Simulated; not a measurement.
# Sr3N6C3, r2SCAN: a self-consistent calculation at fixed positions

Program: an electronic-structure code (development build), plane waves with its own PAW datasets. The cell is a slab in vacuum. It was generated, and needn't be a real material.

## Input

Lengths are in Å, energies in eV and positions fractional. Keys for the starting density, mixing and convergence are left out.

```yaml
crystal:
  lattice:
    - [3.759437, 0.0, 0.0]
    - [1.853295, 3.330631, 0.0]
    - [0.0, 0.0, 22.69245]
  atoms:
    - { symbol: Sr, position: [0.314008, 0.398, 0.083607] }
    - { symbol: Sr, position: [0.949433, 0.069026, 0.295209] }
    - { symbol: Sr, position: [0.560867, 0.732246, 0.518001] }
    - { symbol: "N", position: [0.054277, 0.04698, 0.023769] }
    - { symbol: "N", position: [0.649984, 0.711472, 0.243329] }
    - { symbol: "N", position: [0.22788, 0.399672, 0.464963] }
    - { symbol: "N", position: [0.641494, 0.744477, 0.135702] }
    - { symbol: "N", position: [0.272232, 0.39987, 0.355441] }
    - { symbol: "N", position: [0.836313, 0.105249, 0.571902] }
    - { symbol: C, position: [0.674307, 0.712774, 0.187614] }
    - { symbol: C, position: [0.227001, 0.394246, 0.404752] }
    - { symbol: C, position: [0.821132, 0.108926, 0.627564] }
kpoints:
  mp_grid: { grid: [6, 5, 1], shift: [0.0, 0.5, 0.0] }
magnetization:
  spin_polarized: false
scf:
  occupations: { method: fermi_dirac }
  lower_state_search: "off"
hamiltonian:
  pseudopotentials: { kind: paw }
  xc: r2scan
basis:
  ecutwfc: 500
```

## Result

- Free energy: -13731.3897 eV per cell, -1144.2825 eV per atom (its zero depends on the PAW datasets)
- Energy extrapolated to zero smearing: -13731.2439 eV per cell
- Valence electrons: 72
- k-points at the start of the run: 16
- Spin: not polarised

Electrons near each atom are the smooth valence density's integral over a sphere (radii in Å: Sr 1.40, N 1.02, C 1.06). The spheres may overlap, only waves up to 11 Å⁻¹ are summed, and the values aren't ionic charges.

| Atom | Electrons |
|---|---|
| Sr 1 | 8.17 |
| Sr 2 | 8.15 |
| Sr 3 | 8.17 |
| N 4 | 4.35 |
| N 5 | 5.33 |
| N 6 | 5.12 |
| N 7 | 5.49 |
| N 8 | 5.59 |
| N 9 | 5.27 |
| C 10 | 5.29 |
| C 11 | 5.19 |
| C 12 | 4.03 |

Long-wave Fourier components of the smooth valence density, as the integral over the cell of the density times exp(-iG·r), in electrons:

| h k l | d, Å | Re | Im |
|---|---|---|---|
| 0 0 1 | 22.692 | -12.5 | -28.4 |
| 0 0 2 | 11.346 | 9.78 | -11.8 |
| 0 0 3 | 7.564 | -2.15 | 0.03 |
| 0 0 4 | 5.673 | 2.33 | -14.6 |
| 0 0 5 | 4.538 | -7.39 | -2.02 |
| 0 0 6 | 3.782 | -0.47 | 0.91 |
| 0 1 0 | 3.331 | -1.29 | -1.16 |
| 0 1 1 | 3.295 | 4.45 | 8.45 |
| 0 1 -1 | 3.295 | -2.18 | -2.10 |
| 1 0 0 | 3.285 | -0.90 | 1.28 |
| 1 1 0 | 3.263 | -2.06 | 0.42 |
| 1 0 1 | 3.251 | -2.09 | 0.59 |
| 1 0 -1 | 3.251 | 2.08 | -3.29 |
| 0 0 7 | 3.242 | -0.91 | 0.36 |

This state isn't known to be the ground state.
